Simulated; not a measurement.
# B4Dy2C4, PBE: a self-consistent calculation at fixed positions

Program: an electronic-structure code (development build), plane waves with its own PAW datasets. The cell is disordered. It was generated, and needn't be a real material.

## Input

Lengths are in Å, energies in eV and positions fractional. Keys for the starting density, mixing and convergence are left out.

```yaml
crystal:
  lattice:
    - [5.515024, 0.349022, 0.833032]
    - [0.906901, 3.979296, -1.058077]
    - [-0.239367, 0.272438, 4.808222]
  atoms:
    - { symbol: B, position: [0.417267, 0.719875, 0.080848] }
    - { symbol: B, position: [0.454396, 0.910597, 0.512737] }
    - { symbol: B, position: [0.407723, 0.49443, 0.368534] }
    - { symbol: B, position: [0.517739, 0.313726, 0.672928] }
    - { symbol: Dy, position: [0.804679, 0.680138, 0.750416] }
    - { symbol: Dy, position: [0.973417, 0.030972, 0.277873] }
    - { symbol: C, position: [0.224809, 0.301659, 0.573327] }
    - { symbol: C, position: [0.662469, 0.279194, 0.986182] }
    - { symbol: C, position: [0.397729, 0.150738, 0.08226] }
    - { symbol: C, position: [0.125571, 0.432825, 0.052209] }
kpoints:
  mp_grid: { grid: [4, 5, 4], shift: [0.0, 0.0, 0.0] }
magnetization:
  spin_polarized: false
scf:
  occupations: { method: fermi_dirac }
  lower_state_search: "off"
hamiltonian:
  pseudopotentials: { kind: paw }
  xc: pbe
basis:
  ecutwfc: 420
```

## Result

- Free energy: -22822.0030 eV per cell, -2282.2003 eV per atom (its zero depends on the PAW datasets)
- Energy extrapolated to zero smearing: -22821.3917 eV per cell
- Valence electrons: 68
- k-points at the start of the run: 42
- Spin: not polarised

Electrons near each atom are the smooth valence density's integral over a sphere (radii in Å: B 1.15, Dy 1.40, C 1.06). The spheres may overlap, only waves up to 11 Å⁻¹ are summed, and the values aren't ionic charges.

| Atom | Electrons |
|---|---|
| B 1 | 2.92 |
| B 2 | 2.92 |
| B 3 | 3.16 |
| B 4 | 3.12 |
| Dy 5 | 18.27 |
| Dy 6 | 18.19 |
| C 7 | 3.83 |
| C 8 | 3.79 |
| C 9 | 3.86 |
| C 10 | 3.56 |

Long-wave Fourier components of the smooth valence density, as its integral over the cell times exp(-iG·r), in electrons:

| h k l | d, Å | Re | Im |
|---|---|---|---|
| 1 0 0 | 5.364 | 12.4 | 11.1 |
| 0 0 1 | 4.656 | 0.52 | -1.15 |
| 0 1 0 | 3.980 | 4.46 | 2.54 |
| 1 0 1 | 3.832 | -15.3 | -7.23 |
| 1 1 0 | 3.693 | -3.10 | 1.22 |
| 0 1 -1 | 3.463 | 9.98 | 17.6 |
| 1 0 -1 | 3.268 | 10.0 | 9.41 |
| 1 1 -1 | 3.067 | -1.70 | 26.4 |
| 1 -1 0 | 2.858 | 19.3 | -3.67 |
| 1 -1 1 | 2.774 | 7.69 | -4.25 |
| 1 1 1 | 2.747 | -0.88 | -22.4 |
| 0 1 1 | 2.721 | -14.2 | -17.2 |
| 2 0 0 | 2.682 | 2.58 | 10.7 |
| 2 1 0 | 2.557 | 6.25 | -4.35 |

This state isn't known to be the ground state.
